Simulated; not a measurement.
# Cl12Ru4, PBE: a self-consistent calculation at fixed positions

Program: an electronic-structure code (development build), plane waves with its own PAW datasets. The cell is strained, with displaced atoms. It was generated, and needn't be a real material.

## Input

Lengths are in Å, energies in eV and positions fractional. Keys for the starting density, mixing and convergence are left out.

```yaml
crystal:
  lattice:
    - [10.525785, -0.03391, -0.07589]
    - [-0.018064, 5.55075, 0.12875]
    - [-0.043815, 0.139539, 6.210771]
  atoms:
    - { symbol: Cl, position: [0.596887, 0.275357, 0.618828] }
    - { symbol: Cl, position: [0.893862, 0.294662, 0.570591] }
    - { symbol: Cl, position: [0.111035, 0.728027, 0.373996] }
    - { symbol: Cl, position: [0.415046, 0.781562, 0.421322] }
    - { symbol: Ru, position: [0.240877, 0.025563, 0.273003] }
    - { symbol: Ru, position: [0.242275, 0.501372, 0.242741] }
    - { symbol: Ru, position: [0.750229, 0.939614, 0.74854] }
    - { symbol: Ru, position: [0.738465, 0.475309, 0.748255] }
    - { symbol: Cl, position: [0.407115, 0.295173, 0.133402] }
    - { symbol: Cl, position: [0.105479, 0.284106, 0.115248] }
    - { symbol: Cl, position: [0.879421, 0.717524, 0.924688] }
    - { symbol: Cl, position: [0.581289, 0.728369, 0.886689] }
    - { symbol: Cl, position: [0.224738, 0.268926, 0.553183] }
    - { symbol: Cl, position: [0.714509, 0.793394, 0.407922] }
    - { symbol: Cl, position: [0.26483, 0.756796, 0.944534] }
    - { symbol: Cl, position: [0.750893, 0.295262, 0.064963] }
kpoints:
  mp_grid: { grid: [2, 3, 3], shift: [0.0, 0.0, 0.5] }
magnetization:
  spin_polarized: false
scf:
  occupations: { method: fermi_dirac }
  lower_state_search: "off"
hamiltonian:
  pseudopotentials: { kind: paw }
  xc: pbe
basis:
  ecutwfc: 420
```

## Result

- Free energy: -36472.3745 eV per cell, -2279.5234 eV per atom (its zero depends on the PAW datasets)
- Energy extrapolated to zero smearing: -36472.1833 eV per cell
- Valence electrons: 148
- k-points at the start of the run: 10
- Spin: not polarised

Electrons near each atom are the smooth valence density's integral over a sphere (radii in Å: Cl 1.28, Ru 1.40). The spheres may overlap, only waves up to 11 Å⁻¹ are summed, and the values aren't ionic charges.

| Atom | Electrons |
|---|---|
| Cl 1 | 6.49 |
| Cl 2 | 6.25 |
| Cl 3 | 6.59 |
| Cl 4 | 6.19 |
| Ru 5 | 15.47 |
| Ru 6 | 16.09 |
| Ru 7 | 15.34 |
| Ru 8 | 15.88 |
| Cl 9 | 6.33 |
| Cl 10 | 6.61 |
| Cl 11 | 6.49 |
| Cl 12 | 6.28 |
| Cl 13 | 6.35 |
| Cl 14 | 6.19 |
| Cl 15 | 6.24 |
| Cl 16 | 6.29 |

Long-wave Fourier components of the smooth valence density, as the integral over the cell of the density times exp(-iG·r), in electrons:

| h k l | d, Å | Re | Im |
|---|---|---|---|
| 1 0 0 | 10.525 | -2.65 | 0.26 |
| 0 0 1 | 6.205 | -2.19 | -3.71 |
| 0 1 0 | 5.546 | -8.29 | 1.29 |
| 1 0 -1 | 5.379 | 60.2 | 6.24 |
| 1 0 1 | 5.313 | -59.2 | -2.30 |
| 2 0 0 | 5.262 | -60.4 | -7.48 |
| 1 -1 0 | 4.919 | 3.34 | 2.02 |
| 1 1 0 | 4.895 | -5.66 | -4.67 |
| 0 1 1 | 4.232 | -10.3 | 1.47 |
| 0 1 -1 | 4.045 | -0.67 | 3.48 |
| 2 0 -1 | 4.042 | 1.21 | 2.81 |
| 2 0 1 | 3.986 | -1.48 | 3.92 |
| 1 -1 -1 | 3.946 | -0.76 | -2.57 |
| 1 1 1 | 3.908 | 5.39 | 4.64 |

This state isn't known to be the ground state.
